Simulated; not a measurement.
# In2Fe2O6, r2SCAN: a self-consistent calculation at fixed positions

Program: an electronic-structure code (development build), plane waves with its own PAW datasets. The cell is a slab in vacuum. It was generated, and needn't be a real material.

## Input

Lengths are in Å, energies in eV and positions fractional. Keys for the starting density, mixing and convergence are left out.

```yaml
crystal:
  lattice:
    - [11.848158, 0.0, 0.0]
    - [-0.064605, -3.363245, 0.0]
    - [0.0, 0.0, 18.96441787]
  atoms:
    - { symbol: In, position: [0.008254, 0.74661, 0.4975825] }
    - { symbol: In, position: [0.504949, 0.755569, 0.49998613] }
    - { symbol: Fe, position: [0.256509, 0.235527, 0.4482078], spin: 4.0 }
    - { symbol: Fe, position: [0.760025, 0.23127, 0.55042175], spin: -4.0 }
    - { symbol: O, position: [0.087123, 0.249404, 0.45136354] }
    - { symbol: O, position: [0.59318, 0.234754, 0.54991228] }
    - { symbol: O, position: [0.416803, 0.249315, 0.44944377] }
    - { symbol: O, position: [0.923987, 0.237352, 0.5517922] }
    - { symbol: O, position: [0.253324, 0.740162, 0.4996581] }
    - { symbol: O, position: [0.755678, 0.728231, 0.49940123] }
kpoints:
  mp_grid: { grid: [2, 5, 1], shift: [0.0, 0.5, 0.0] }
magnetization:
  spin_polarized: true
scf:
  occupations: { method: gaussian, width: 0.0106 }
hamiltonian:
  pseudopotentials: { kind: paw }
  xc: r2scan
efield:
  axis: 3
  dipole_correction: true
  amplitude: 0.225
basis:
  ecutwfc: 500
```

## Result

- Free energy: -23601.9995 eV per cell, -2360.1999 eV per atom (its zero depends on the PAW datasets)
- Energy extrapolated to zero smearing: -23601.9995 eV per cell
- Valence electrons: 94
- k-points at the start of the run: 6
- Spin: collinear
- Total spin moment of the cell: about 0.0 μB

Electrons near each atom are the smooth valence density's integral over a sphere (radii in Å: In 1.40, Fe 1.40, O 0.95). The spheres may overlap, only waves up to 11 Å⁻¹ are summed, and the values aren't ionic charges. The spin moments are the program's own, from other spheres that don't overlap.

| Atom | Electrons | Spin moment, μB |
|---|---|---|
| In 1 | 11.37 | 0.00 |
| In 2 | 11.29 | 0.00 |
| Fe 3 | 15.67 | 3.67 |
| Fe 4 | 15.63 | -3.72 |
| O 5 | 5.68 | 0.09 |
| O 6 | 5.64 | -0.09 |
| O 7 | 5.66 | 0.12 |
| O 8 | 5.64 | -0.13 |
| O 9 | 5.62 | 0.43 |
| O 10 | 5.62 | -0.41 |

Long-wave Fourier components of the smooth valence density, as its integral over the cell times exp(-iG·r), in electrons:

| h k l | d, Å | Re | Im |
|---|---|---|---|
| 0 0 1 | 18.964 | -90.2 | -0.29 |
| 1 0 0 | 11.846 | 0.69 | -0.32 |
| 1 0 1 | 10.047 | -13.9 | 0.84 |
| 1 0 -1 | 10.047 | 12.6 | -0.29 |
| 0 0 2 | 9.482 | 79.3 | 0.54 |
| 1 0 2 | 7.403 | 25.0 | -1.17 |
| 1 0 -2 | 7.403 | -23.9 | 0.83 |
| 0 0 3 | 6.322 | -63.5 | -0.72 |
| 2 0 0 | 5.923 | -6.99 | 1.05 |
| 2 0 1 | 5.654 | 6.20 | -0.82 |
| 2 0 -1 | 5.654 | 6.28 | -0.99 |
| 1 0 3 | 5.577 | -32.6 | 1.26 |
| 1 0 -3 | 5.577 | 31.8 | -1.20 |
| 2 0 2 | 5.024 | -4.01 | 0.40 |

This state isn't known to be the ground state.
